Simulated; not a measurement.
# Zn4O4H4Hf4, r2SCAN: a self-consistent calculation at fixed positions

Program: an electronic-structure code (development build), plane waves with its own PAW datasets. The cell is a known structure type with other elements put in, at an estimated volume. It was generated, and needn't be a real material.

## Input

Lengths are in Å, energies in eV and positions fractional. Keys for the starting density, mixing and convergence are left out.

```yaml
crystal:
  lattice:
    - [11.00713, 0.0, 0.0]
    - [0.0, 3.349598, 0.0]
    - [0.0, 0.0, 5.075785]
  atoms:
    - { symbol: Zn, position: [0.13816, 0.75, 0.5313] }
    - { symbol: Zn, position: [0.36184, 0.25, 0.0313] }
    - { symbol: Zn, position: [0.63816, 0.75, 0.9687] }
    - { symbol: Zn, position: [0.86184, 0.25, 0.4687] }
    - { symbol: O, position: [0.449, 0.75, 0.787] }
    - { symbol: O, position: [0.051, 0.25, 0.287] }
    - { symbol: O, position: [0.949, 0.75, 0.713] }
    - { symbol: O, position: [0.551, 0.25, 0.213] }
    - { symbol: H, position: [0.9394, 0.75, 0.9029] }
    - { symbol: H, position: [0.5606, 0.25, 0.4029] }
    - { symbol: H, position: [0.4394, 0.75, 0.5971] }
    - { symbol: H, position: [0.0606, 0.25, 0.0971] }
    - { symbol: Hf, position: [0.204, 0.25, 0.774] }
    - { symbol: Hf, position: [0.296, 0.75, 0.274] }
    - { symbol: Hf, position: [0.704, 0.25, 0.726] }
    - { symbol: Hf, position: [0.796, 0.75, 0.226] }
kpoints:
  mp_grid: { grid: [2, 5, 4], shift: [0.0, 0.0, 0.0] }
magnetization:
  spin_polarized: false
scf:
  occupations: { method: fermi_dirac }
  lower_state_search: "off"
hamiltonian:
  pseudopotentials: { kind: paw }
  xc: r2scan
basis:
  ecutwfc: 500
```

## Result

- Free energy: -78547.7933 eV per cell, -4909.2371 eV per atom (its zero depends on the PAW datasets)
- Energy extrapolated to zero smearing: -78547.6748 eV per cell
- Valence electrons: 180
- k-points at the start of the run: 18
- Spin: not polarised

Electrons near each atom are the smooth valence density's integral over a sphere (radii in Å: Zn 1.40, O 0.95, H 0.66, Hf 1.40). The spheres may overlap, only waves up to 11 Å⁻¹ are summed, and the values aren't ionic charges.

| Atom | Electrons |
|---|---|
| Zn 1 | 12.50 |
| Zn 2 | 12.50 |
| Zn 3 | 12.50 |
| Zn 4 | 12.50 |
| O 5 | 5.76 |
| O 6 | 5.76 |
| O 7 | 5.76 |
| O 8 | 5.76 |
| H 9 | 1.07 |
| H 10 | 1.07 |
| H 11 | 1.07 |
| H 12 | 1.07 |
| Hf 13 | 24.62 |
| Hf 14 | 24.62 |
| Hf 15 | 24.62 |
| Hf 16 | 24.62 |

Long-wave Fourier components of the smooth valence density, as its integral over the cell times exp(-iG·r), in electrons:

| h k l | d, Å | Re | Im |
|---|---|---|---|
| 2 0 0 | 5.504 | -63.4 | 0.00 |
| 1 0 1 | 4.609 | -24.2 | 0.00 |
| 1 0 -1 | 4.609 | -24.2 | 0.00 |
| 2 0 1 | 3.731 | 37.3 | 0.00 |
| 2 0 -1 | 3.731 | -37.3 | 0.00 |
| 3 0 1 | 2.974 | 19.0 | 0.00 |
| 3 0 -1 | 2.974 | 19.0 | 0.00 |
| 2 1 0 | 2.861 | -15.8 | 0.00 |
| 2 -1 0 | 2.861 | 15.8 | 0.00 |
| 0 1 1 | 2.796 | 41.0 | 0.00 |
| 0 1 -1 | 2.796 | -41.0 | 0.00 |
| 4 0 0 | 2.752 | 1.88 | 0.00 |
| 1 1 1 | 2.710 | -32.3 | 0.00 |
| 1 1 -1 | 2.710 | -32.3 | 0.00 |

This state isn't known to be the ground state.
